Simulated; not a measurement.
# HoSi2Mn2, PBE: a self-consistent calculation at fixed positions

Program: an electronic-structure code (development build), plane waves with its own PAW datasets. The cell matches entry 1538701 of the Crystallography Open Database, at 1.045 times its volume per atom.

## Input

Lengths are in Å, energies in eV and positions fractional. Keys for the starting density, mixing and convergence are left out.

```yaml
crystal:
  lattice:
    - [0.0, 3.966712, 0.0]
    - [3.966712, 0.0, 0.0]
    - [1.983356, 1.983356, -5.288949]
  atoms:
    - { symbol: Ho, position: [0.0, 0.0, 0.0] }
    - { symbol: Si, position: [0.372, 0.372, 0.256] }
    - { symbol: Si, position: [0.628, 0.628, 0.744] }
    - { symbol: Mn, position: [0.75, 0.25, 0.5] }
    - { symbol: Mn, position: [0.25, 0.75, 0.5] }
kpoints:
  mp_grid: { grid: [5, 5, 4], shift: [0.0, 0.0, 0.0] }
magnetization:
  spin_polarized: false
scf:
  occupations: { method: fermi_dirac }
  lower_state_search: "off"
hamiltonian:
  pseudopotentials: { kind: paw }
  xc: pbe
basis:
  ecutwfc: 420
```

## Result

- Free energy: -20388.4417 eV per cell, -4077.6883 eV per atom (its zero depends on the PAW datasets)
- Energy extrapolated to zero smearing: -20388.0017 eV per cell
- Valence electrons: 59
- k-points at the start of the run: 33
- Spin: not polarised

Electrons near each atom are the smooth valence density's integral over a sphere (radii in Å: Ho 1.40, Si 1.40, Mn 1.40). The spheres may overlap, only waves up to 11 Å⁻¹ are summed, and the values aren't ionic charges.

| Atom | Electrons |
|---|---|
| Ho 1 | 18.91 |
| Si 2 | 3.69 |
| Si 3 | 3.69 |
| Mn 4 | 14.78 |
| Mn 5 | 14.78 |

Long-wave Fourier components of the smooth valence density, as its integral over the cell times exp(-iG·r), in electrons:

| h k l | d, Å | Re | Im |
|---|---|---|---|
| 0 0 1 | 5.289 | -8.89 | 0.00 |
| 0 1 0 | 3.714 | 13.0 | 0.00 |
| 0 1 1 | 3.714 | 13.0 | 0.00 |
| 1 0 0 | 3.714 | 13.0 | 0.00 |
| 1 0 1 | 3.714 | 13.0 | 0.00 |
| 1 1 1 | 2.805 | -5.23 | 0.00 |
| 1 -1 0 | 2.805 | -5.23 | 0.00 |
| 0 0 2 | 2.644 | 29.9 | 0.00 |
| 0 1 2 | 2.635 | 13.4 | 0.00 |
| 0 1 -1 | 2.635 | 13.4 | 0.00 |
| 1 0 2 | 2.635 | 13.4 | 0.00 |
| 1 0 -1 | 2.635 | 13.4 | 0.00 |
| 1 1 0 | 2.478 | 29.8 | 0.00 |
| 1 1 2 | 2.478 | 29.8 | 0.00 |

This state isn't known to be the ground state.
